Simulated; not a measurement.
# In3Ce, a composed functional: a self-consistent calculation at fixed positions

Program: an electronic-structure code (development build), plane waves with its own PAW datasets. The cell is disordered. It was generated, and needn't be a real material.

## Input

Lengths are in Å, energies in eV and positions fractional. Keys for the starting density, mixing and convergence are left out.

```yaml
crystal:
  lattice:
    - [4.663925, -0.403722, 0.169891]
    - [-0.069268, 4.430755, -0.604381]
    - [-0.338488, 0.800727, 4.651995]
  atoms:
    - { symbol: In, position: [0.912179, 0.050512, 0.612604] }
    - { symbol: In, position: [0.57709, 0.513056, 0.63004] }
    - { symbol: In, position: [0.871922, 0.578609, 0.143514] }
    - { symbol: Ce, position: [0.343275, 0.110124, 0.131979] }
kpoints:
  mp_grid: { grid: [4, 4, 4], shift: [0.0, 0.5, 0.5] }
magnetization:
  spin_polarized: false
scf:
  occupations: { method: fermi_dirac, width: 0.109 }
  lower_state_search: standard
hamiltonian:
  pseudopotentials: { kind: paw }
  xc: { exchange: r2scan, correlation: pbe }
basis:
  ecutwfc: 500
```

## Result

- Free energy: -23423.5739 eV per cell, -5855.8935 eV per atom (its zero depends on the PAW datasets)
- Energy extrapolated to zero smearing: -23423.4651 eV per cell
- Valence electrons: 51
- k-points at the start of the run: 32
- Spin: not polarised

Electrons near each atom are the smooth valence density's integral over a sphere (radii in Å: In 1.40, Ce 1.40). The spheres may overlap, only waves up to 11 Å⁻¹ are summed, and the values aren't ionic charges.

| Atom | Electrons |
|---|---|
| In 1 | 11.63 |
| In 2 | 11.69 |
| In 3 | 11.67 |
| Ce 4 | 9.39 |

Long-wave Fourier components of the smooth valence density, as its integral over the cell times exp(-iG·r), in electrons:

| h k l | d, Å | Re | Im |
|---|---|---|---|
| 0 0 1 | 4.724 | -3.06 | 0.24 |
| 1 0 0 | 4.653 | 2.42 | 10.7 |
| 0 1 0 | 4.445 | -3.46 | -2.37 |
| 1 -1 0 | 3.396 | 11.5 | -10.4 |
| 1 0 -1 | 3.395 | 5.53 | -2.17 |
| 0 1 1 | 3.288 | -0.37 | 3.51 |
| 1 0 1 | 3.240 | -2.75 | -8.10 |
| 0 1 -1 | 3.189 | -3.94 | -0.21 |
| 1 1 0 | 3.059 | 2.34 | -5.94 |
| 1 -1 -1 | 2.836 | 0.95 | -18.3 |
| 1 -1 1 | 2.685 | -17.7 | -0.05 |
| 1 1 -1 | 2.579 | -13.8 | -15.9 |
| 1 1 1 | 2.557 | -15.0 | 14.5 |
| 0 0 2 | 2.362 | -1.09 | -20.1 |

This state isn't known to be the ground state.
